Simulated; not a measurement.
# Cu2H2Sr, PBE0: a self-consistent calculation at fixed positions

Program: an electronic-structure code (development build), plane waves with its own PAW datasets. The cell is a known structure type with other elements put in, at an estimated volume. It was generated, and needn't be a real material.

## Input

Lengths are in Å, energies in eV and positions fractional. Keys for the starting density, mixing and convergence are left out.

```yaml
crystal:
  lattice:
    - [2.114561, 3.662524, 0.0]
    - [-2.114561, 3.662524, 0.0]
    - [0.0, 0.0, 4.5235]
  atoms:
    - { symbol: Cu, position: [0.3333, 0.3334, 0.4656], spin: 1.0 }
    - { symbol: Cu, position: [0.6667, 0.6666, 0.5344], spin: -1.0 }
    - { symbol: H, position: [0.3333, 0.3334, 0.1067] }
    - { symbol: H, position: [0.6667, 0.6666, 0.8933] }
    - { symbol: Sr, position: [0.0, 0.0, 0.0] }
kpoints:
  mp_grid: { grid: [5, 5, 4], shift: [0, 0, 0] }
magnetization:
  spin_polarized: true
scf:
  occupations: { method: fermi_dirac, width: 0.0137 }
hamiltonian:
  pseudopotentials: { kind: paw }
  xc: pbe0
basis:
  ecutwfc: 420
```

## Result

- Free energy: -16826.8516 eV per cell, -3365.3703 eV per atom (its zero depends on the PAW datasets)
- Energy extrapolated to zero smearing: -16826.8514 eV per cell
- Valence electrons: 50
- k-points at the start of the run: 33
- Spin: collinear
- Total spin moment of the cell: about 0.2 μB

Electrons near each atom are the smooth valence density's integral over a sphere (radii in Å: Cu 1.40, H 0.66, Sr 1.40). The spheres may overlap, only waves up to 11 Å⁻¹ are summed, and the values aren't ionic charges. The spin moments are the program's own, from other spheres that don't overlap.

| Atom | Electrons | Spin moment, μB |
|---|---|---|
| Cu 1 | 18.58 | 0.01 |
| Cu 2 | 18.58 | 0.01 |
| H 3 | 0.67 | 0.01 |
| H 4 | 0.67 | 0.01 |
| Sr 5 | 8.04 | 0.01 |

Long-wave Fourier components of the smooth valence density, as its integral over the cell times exp(-iG·r), in electrons:

| h k l | d, Å | Re | Im |
|---|---|---|---|
| 0 0 1 | 4.524 | -24.5 | 0.00 |
| 0 1 0 | 3.663 | -10.9 | 0.00 |
| 1 0 0 | 3.663 | -10.9 | 0.00 |
| 1 1 0 | 3.663 | -10.9 | 0.00 |
| 0 1 1 | 2.846 | 11.6 | 0.00 |
| 0 1 -1 | 2.846 | 23.8 | 0.00 |
| 1 0 1 | 2.846 | 11.6 | 0.00 |
| 1 0 -1 | 2.846 | 23.7 | 0.00 |
| 1 1 1 | 2.846 | 23.7 | 0.00 |
| 1 1 -1 | 2.846 | 11.6 | 0.00 |
| 0 0 2 | 2.262 | 26.0 | 0.00 |
| 1 2 0 | 2.115 | 27.5 | 0.00 |
| 1 -1 0 | 2.115 | 27.5 | 0.00 |
| 2 1 0 | 2.115 | 27.5 | 0.00 |

This state isn't known to be the ground state.
